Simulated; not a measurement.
# I2O2Cl2, r2SCAN: a self-consistent calculation at fixed positions

Program: an electronic-structure code (development build), plane waves with its own PAW datasets. The cell is strained, with displaced atoms. It was generated, and needn't be a real material.

## Input

Lengths are in Å, energies in eV and positions fractional. Keys for the starting density, mixing and convergence are left out.

```yaml
crystal:
  lattice:
    - [4.102679, 0.081955, 0.177246]
    - [0.071028, 3.530279, -0.08]
    - [0.352312, -0.183479, 8.251303]
  atoms:
    - { symbol: I, position: [0.931105, 0.522637, 0.140063] }
    - { symbol: I, position: [0.474663, 0.990461, 0.883766] }
    - { symbol: O, position: [0.967381, 0.10936, 0.968852] }
    - { symbol: O, position: [0.493502, 0.539738, 0.034793] }
    - { symbol: Cl, position: [0.996221, 0.043454, 0.367542] }
    - { symbol: Cl, position: [0.439558, 0.502641, 0.634367] }
kpoints:
  mp_grid: { grid: [5, 5, 3], shift: [0.5, 0.5, 0.0] }
magnetization:
  spin_polarized: false
scf:
  occupations: { method: fermi_dirac }
  lower_state_search: "off"
hamiltonian:
  pseudopotentials: { kind: paw }
  xc: r2scan
basis:
  ecutwfc: 500
```

## Result

- Free energy: -18350.5545 eV per cell, -3058.4258 eV per atom (its zero depends on the PAW datasets)
- Energy extrapolated to zero smearing: -18350.5091 eV per cell
- Valence electrons: 60
- k-points at the start of the run: 38
- Spin: not polarised

Electrons near each atom are the smooth valence density's integral over a sphere (radii in Å: I 1.40, O 0.95, Cl 1.28). The spheres may overlap, only waves up to 11 Å⁻¹ are summed, and the values aren't ionic charges.

| Atom | Electrons |
|---|---|
| I 1 | 15.27 |
| I 2 | 15.09 |
| O 3 | 5.74 |
| O 4 | 5.73 |
| Cl 5 | 6.20 |
| Cl 6 | 6.15 |

Long-wave Fourier components of the smooth valence density, as its integral over the cell times exp(-iG·r), in electrons:

| h k l | d, Å | Re | Im |
|---|---|---|---|
| 0 0 1 | 8.222 | 24.0 | -1.69 |
| 0 0 2 | 4.111 | 7.29 | -0.12 |
| 1 0 0 | 4.089 | -0.69 | 2.39 |
| 1 0 1 | 3.795 | 4.04 | -16.9 |
| 1 0 -1 | 3.540 | -7.87 | 22.8 |
| 0 1 0 | 3.525 | -1.01 | -0.64 |
| 0 1 -1 | 3.297 | -0.35 | -10.9 |
| 0 1 1 | 3.186 | 1.15 | 11.4 |
| 1 0 2 | 3.034 | 1.18 | -8.77 |
| 1 0 -2 | 2.780 | -6.16 | 8.04 |
| 0 1 -2 | 2.741 | -0.95 | -28.5 |
| 0 0 3 | 2.740 | -1.65 | 2.72 |
| 1 1 0 | 2.728 | -4.29 | -7.03 |
| 0 1 2 | 2.615 | 5.09 | 24.2 |

This state isn't known to be the ground state.
